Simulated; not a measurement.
# Pt4Al4Ca4, PBE: a self-consistent calculation at fixed positions

Program: an electronic-structure code (development build), plane waves with its own PAW datasets. The cell is disordered. It was generated, and needn't be a real material.

## Input

Lengths are in Å, energies in eV and positions fractional. Keys for the starting density, mixing and convergence are left out.

```yaml
crystal:
  lattice:
    - [5.986903, -0.683387, -0.191664]
    - [-0.184873, 6.765576, 0.235012]
    - [0.121263, 0.999235, 6.289363]
  atoms:
    - { symbol: Pt, position: [0.131142, 0.877799, 0.283863] }
    - { symbol: Pt, position: [0.750519, 0.279781, 0.477253] }
    - { symbol: Pt, position: [0.32166, 0.77659, 0.959043] }
    - { symbol: Pt, position: [0.403708, 0.218955, 0.163282] }
    - { symbol: Al, position: [0.135998, 0.171549, 0.487565] }
    - { symbol: Al, position: [0.450782, 0.97963, 0.594837] }
    - { symbol: Al, position: [0.626975, 0.545161, 0.971375] }
    - { symbol: Al, position: [0.637573, 0.937201, 0.183776] }
    - { symbol: Ca, position: [0.054405, 0.568993, 0.658485] }
    - { symbol: Ca, position: [0.445508, 0.561859, 0.372774] }
    - { symbol: Ca, position: [0.947935, 0.277733, 0.07817] }
    - { symbol: Ca, position: [0.888372, 0.91964, 0.827956] }
kpoints:
  mp_grid: { grid: [3, 3, 3], shift: [0.5, 0.5, 0.5] }
magnetization:
  spin_polarized: false
scf:
  occupations: { method: fermi_dirac }
  lower_state_search: "off"
hamiltonian:
  pseudopotentials: { kind: paw }
  xc: pbe
basis:
  ecutwfc: 420
```

## Result

- Free energy: -59512.2771 eV per cell, -4959.3564 eV per atom (its zero depends on the PAW datasets)
- Energy extrapolated to zero smearing: -59512.1654 eV per cell
- Valence electrons: 124
- k-points at the start of the run: 14
- Spin: not polarised

Electrons near each atom are the smooth valence density's integral over a sphere (radii in Å: Pt 1.40, Al 1.40, Ca 1.40). The spheres may overlap, only waves up to 11 Å⁻¹ are summed, and the values aren't ionic charges.

| Atom | Electrons |
|---|---|
| Pt 1 | 17.03 |
| Pt 2 | 17.03 |
| Pt 3 | 17.08 |
| Pt 4 | 17.11 |
| Al 5 | 2.38 |
| Al 6 | 2.20 |
| Al 7 | 2.15 |
| Al 8 | 2.21 |
| Ca 9 | 8.62 |
| Ca 10 | 8.71 |
| Ca 11 | 8.69 |
| Ca 12 | 8.65 |

Long-wave Fourier components of the smooth valence density, as its integral over the cell times exp(-iG·r), in electrons:

| h k l | d, Å | Re | Im |
|---|---|---|---|
| 0 1 0 | 6.584 | 7.81 | -2.21 |
| 0 0 1 | 6.253 | 4.61 | -23.5 |
| 1 0 0 | 5.968 | 1.85 | -15.6 |
| 0 1 1 | 5.031 | -3.49 | 5.46 |
| 1 -1 0 | 4.762 | -20.2 | -13.4 |
| 1 0 -1 | 4.325 | 7.94 | -29.0 |
| 1 0 1 | 4.310 | -18.9 | -7.10 |
| 0 1 -1 | 4.160 | 25.6 | 17.3 |
| 1 1 0 | 4.146 | 32.0 | 0.26 |
| 1 -1 -1 | 4.070 | 22.8 | 13.5 |
| 1 1 1 | 3.656 | -11.9 | -14.7 |
| 1 -1 1 | 3.558 | -12.8 | -2.34 |
| 0 2 0 | 3.292 | -25.6 | 13.5 |
| 1 1 -1 | 3.284 | -5.15 | 5.58 |

This state isn't known to be the ground state.
